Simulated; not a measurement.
# C4N8Hg4, a composed functional: a self-consistent calculation at fixed positions

Program: an electronic-structure code (development build), plane waves with its own PAW datasets. The cell is disordered. It was generated, and needn't be a real material.

## Input

Lengths are in Å, energies in eV and positions fractional. Keys for the starting density, mixing and convergence are left out.

```yaml
crystal:
  lattice:
    - [7.480426, 0.422536, -1.160313]
    - [-1.57515, 5.633741, 0.047024]
    - [0.826353, 0.371235, 6.153427]
  atoms:
    - { symbol: C, position: [0.965734, 0.587219, 0.966823] }
    - { symbol: C, position: [0.802462, 0.854187, 0.220694] }
    - { symbol: C, position: [0.828708, 0.148732, 0.952656] }
    - { symbol: C, position: [0.986364, 0.36049, 0.665929] }
    - { symbol: "N", position: [0.565297, 0.538189, 0.13144] }
    - { symbol: "N", position: [0.49628, 0.33897, 0.765621] }
    - { symbol: "N", position: [0.97508, 0.611923, 0.376812] }
    - { symbol: "N", position: [0.220267, 0.483251, 0.263688] }
    - { symbol: "N", position: [0.457136, 0.772242, 0.362618] }
    - { symbol: "N", position: [0.245314, 0.253429, 0.558927] }
    - { symbol: "N", position: [0.525211, 0.079313, 0.030228] }
    - { symbol: "N", position: [0.072956, 0.969184, 0.765939] }
    - { symbol: Hg, position: [0.324017, 0.697217, 0.83157] }
    - { symbol: Hg, position: [0.730145, 0.747166, 0.654568] }
    - { symbol: Hg, position: [0.181109, 0.007893, 0.188104] }
    - { symbol: Hg, position: [0.67465, 0.225748, 0.417759] }
kpoints:
  mp_grid: { grid: [3, 3, 3], shift: [0.5, 0.5, 0.5] }
magnetization:
  spin_polarized: false
scf:
  occupations: { method: fermi_dirac }
  lower_state_search: "off"
hamiltonian:
  pseudopotentials: { kind: paw }
  xc: { exchange: r2scan, correlation: pbesol }
basis:
  ecutwfc: 500
```

## Result

- Free energy: -59403.8674 eV per cell, -3712.7417 eV per atom (its zero depends on the PAW datasets)
- Energy extrapolated to zero smearing: -59403.7075 eV per cell
- Valence electrons: 136
- k-points at the start of the run: 14
- Spin: not polarised

Electrons near each atom are the smooth valence density's integral over a sphere (radii in Å: C 1.06, N 1.02, Hg 1.40). The spheres may overlap, only waves up to 11 Å⁻¹ are summed, and the values aren't ionic charges.

| Atom | Electrons |
|---|---|
| C 1 | 2.91 |
| C 2 | 2.93 |
| C 3 | 2.91 |
| C 4 | 2.92 |
| N 5 | 4.12 |
| N 6 | 4.17 |
| N 7 | 4.20 |
| N 8 | 4.11 |
| N 9 | 4.17 |
| N 10 | 4.14 |
| N 11 | 4.19 |
| N 12 | 4.19 |
| Hg 13 | 18.26 |
| Hg 14 | 18.32 |
| Hg 15 | 18.26 |
| Hg 16 | 18.29 |

Long-wave Fourier components of the smooth valence density, as the integral over the cell of the density times exp(-iG·r), in electrons:

| h k l | d, Å | Re | Im |
|---|---|---|---|
| 1 0 0 | 7.407 | -9.47 | -0.27 |
| 0 0 1 | 6.217 | -6.78 | 1.56 |
| 0 1 0 | 5.713 | 7.27 | 13.2 |
| 1 -1 0 | 5.077 | -0.62 | -5.61 |
| 1 0 -1 | 4.788 | 7.37 | -19.3 |
| 1 0 1 | 4.736 | -2.82 | -29.8 |
| 0 1 1 | 4.264 | -15.2 | -3.69 |
| 0 1 -1 | 4.152 | 25.4 | 23.4 |
| 1 1 0 | 4.120 | 13.0 | -3.79 |
| 1 -1 -1 | 3.994 | 15.8 | -6.46 |
| 1 -1 1 | 3.873 | -18.2 | 6.68 |
| 2 0 0 | 3.703 | -27.1 | -14.6 |
| 2 -1 0 | 3.462 | 9.92 | -7.02 |
| 1 1 1 | 3.455 | 9.51 | -11.7 |

This state isn't known to be the ground state.
